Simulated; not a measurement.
# BaSr2S4Sb, BLYP: a self-consistent calculation at fixed positions

Program: an electronic-structure code (development build), plane waves with its own PAW datasets. The cell is a known structure type with other elements put in, at an estimated volume. It was generated, and needn't be a real material.

## Input

Lengths are in Å, energies in eV and positions fractional. Keys for the starting density, mixing and convergence are left out.

```yaml
crystal:
  lattice:
    - [-3.584998, 3.584998, 4.393003]
    - [3.584998, -3.584998, 4.393003]
    - [3.584998, 3.584998, -4.393003]
  atoms:
    - { symbol: Ba, position: [0.0, 0.0, 0.0] }
    - { symbol: Sr, position: [0.75, 0.25, 0.5] }
    - { symbol: Sr, position: [0.25, 0.75, 0.5] }
    - { symbol: S, position: [0.857, 0.459, 0.0] }
    - { symbol: S, position: [0.541, 0.541, 0.398] }
    - { symbol: S, position: [0.459, 0.857, 0.0] }
    - { symbol: S, position: [0.143, 0.143, 0.602] }
    - { symbol: Sb, position: [0.5, 0.5, 0.0] }
kpoints:
  mp_grid: { grid: [3, 3, 4], shift: [0.0, 0.0, 0.5] }
magnetization:
  spin_polarized: false
scf:
  occupations: { method: fermi_dirac }
  lower_state_search: "off"
hamiltonian:
  pseudopotentials: { kind: paw }
  xc: blyp
basis:
  ecutwfc: 420
```

## Result

- Free energy: -23217.7594 eV per cell, -2902.2199 eV per atom (its zero depends on the PAW datasets)
- Energy extrapolated to zero smearing: -23217.6675 eV per cell
- Valence electrons: 69
- k-points at the start of the run: 12
- Spin: not polarised

Electrons near each atom are the smooth valence density's integral over a sphere (radii in Å: Ba 1.40, Sr 1.40, S 1.32, Sb 1.40). The spheres may overlap, only waves up to 11 Å⁻¹ are summed, and the values aren't ionic charges.

| Atom | Electrons |
|---|---|
| Ba 1 | 7.35 |
| Sr 2 | 8.22 |
| Sr 3 | 8.22 |
| S 4 | 5.47 |
| S 5 | 5.47 |
| S 6 | 5.47 |
| S 7 | 5.47 |
| Sb 8 | 13.23 |

Long-wave Fourier components of the smooth valence density, as its integral over the cell times exp(-iG·r), in electrons:

| h k l | d, Å | Re | Im |
|---|---|---|---|
| 0 1 0 | 5.555 | -8.84 | 0.00 |
| 0 1 -1 | 5.555 | -8.84 | 0.00 |
| 1 0 0 | 5.555 | -8.84 | 0.00 |
| 1 0 -1 | 5.555 | -8.84 | 0.00 |
| 0 0 1 | 5.070 | 5.87 | 0.00 |
| 1 -1 0 | 5.070 | 5.87 | 0.00 |
| 1 1 -1 | 4.393 | -3.29 | -0.01 |
| 1 -1 -1 | 3.585 | 14.4 | 0.00 |
| 1 -1 1 | 3.585 | 14.4 | 0.00 |
| 0 2 -1 | 3.320 | 23.6 | 10.6 |
| 1 1 0 | 3.320 | 23.6 | -10.6 |
| 1 1 -2 | 3.320 | 23.6 | -10.6 |
| 2 0 -1 | 3.320 | 23.6 | 10.6 |
| 2 -1 -1 | 3.012 | -3.89 | -5.20 |

This state isn't known to be the ground state.
